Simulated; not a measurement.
# HfF6V, a composed functional: a self-consistent calculation at fixed positions

Program: an electronic-structure code (development build), plane waves with its own PAW datasets. The cell is a known structure type with other elements put in, at an estimated volume. It was generated, and needn't be a real material.

## Input

Lengths are in Å, energies in eV and positions fractional. Keys for the starting density, mixing and convergence are left out.

```yaml
crystal:
  lattice:
    - [2.80188745, 1.61766641, 4.57546167]
    - [-2.80188745, 1.61766641, 4.57546167]
    - [-2.80188745, -4.85300917, 0.0]
  atoms:
    - { symbol: Hf, position: [0.0, 0.5, 0.5] }
    - { symbol: F, position: [0.468, 0.724, 0.234] }
    - { symbol: F, position: [0.958, 0.234, 0.724] }
    - { symbol: F, position: [0.958, 0.234, 0.234] }
    - { symbol: F, position: [0.532, 0.276, 0.766] }
    - { symbol: F, position: [0.042, 0.766, 0.766] }
    - { symbol: F, position: [0.042, 0.766, 0.276] }
    - { symbol: V, position: [0.0, 0.0, 0.0] }
kpoints:
  mp_grid: { grid: [3, 2, 2], shift: [0, 0, 0] }
magnetization:
  spin_polarized: false
scf:
  occupations: { method: fermi_dirac }
hamiltonian:
  pseudopotentials: { kind: paw }
  xc:
    exchange: pbe
    correlation: pbe
    exx: { coeff: 0.113, omega: 0.17 }
total_charge: 2
basis:
  ecutwfc: 420
```

## Result

The hybrid ran on the mesh above. Its free energy and density were then corrected to a 5×4×4 mesh, by adding the change that a PBE run showed between the two meshes.

- Free energy: -23502.5022 eV per cell, -2937.8128 eV per atom (its zero depends on the PAW datasets)
- Valence electrons: 79
- k-points at the start of the run: 8
- Spin: not polarised

Electrons near each atom are the smooth valence density's integral over a sphere (radii in Å: Hf 1.40, F 0.96, V 1.40). The spheres may overlap, only waves up to 11 Å⁻¹ are summed, and the values aren't ionic charges.

| Atom | Electrons |
|---|---|
| Hf 1 | 23.51 |
| F 2 | 6.72 |
| F 3 | 6.72 |
| F 4 | 6.72 |
| F 5 | 6.72 |
| F 6 | 6.72 |
| F 7 | 6.72 |
| V 8 | 13.21 |

Long-wave Fourier components of the smooth valence density, as its integral over the cell times exp(-iG·r), in electrons:

| h k l | d, Å | Re | Im |
|---|---|---|---|
| 0 0 1 | 4.575 | -10.4 | 0.00 |
| 0 1 0 | 4.575 | -10.4 | 0.00 |
| 1 0 -1 | 4.575 | -10.4 | 0.00 |
| 1 1 0 | 4.575 | 2.74 | 0.00 |
| 1 1 -1 | 3.962 | 40.5 | 0.00 |
| 0 1 1 | 3.962 | 40.5 | 0.00 |
| 1 0 0 | 3.962 | 40.5 | 0.00 |
| 0 1 -1 | 2.802 | 13.7 | 0.00 |
| 1 0 -2 | 2.802 | 13.7 | 0.00 |
| 1 -1 -1 | 2.802 | 13.7 | 0.00 |
| 1 1 1 | 2.802 | 14.3 | 0.00 |
| 1 2 0 | 2.802 | 14.3 | 0.00 |
| 2 1 -1 | 2.802 | 14.3 | 0.00 |
| 1 1 -2 | 2.389 | -11.3 | 0.00 |

This state isn't known to be the ground state.
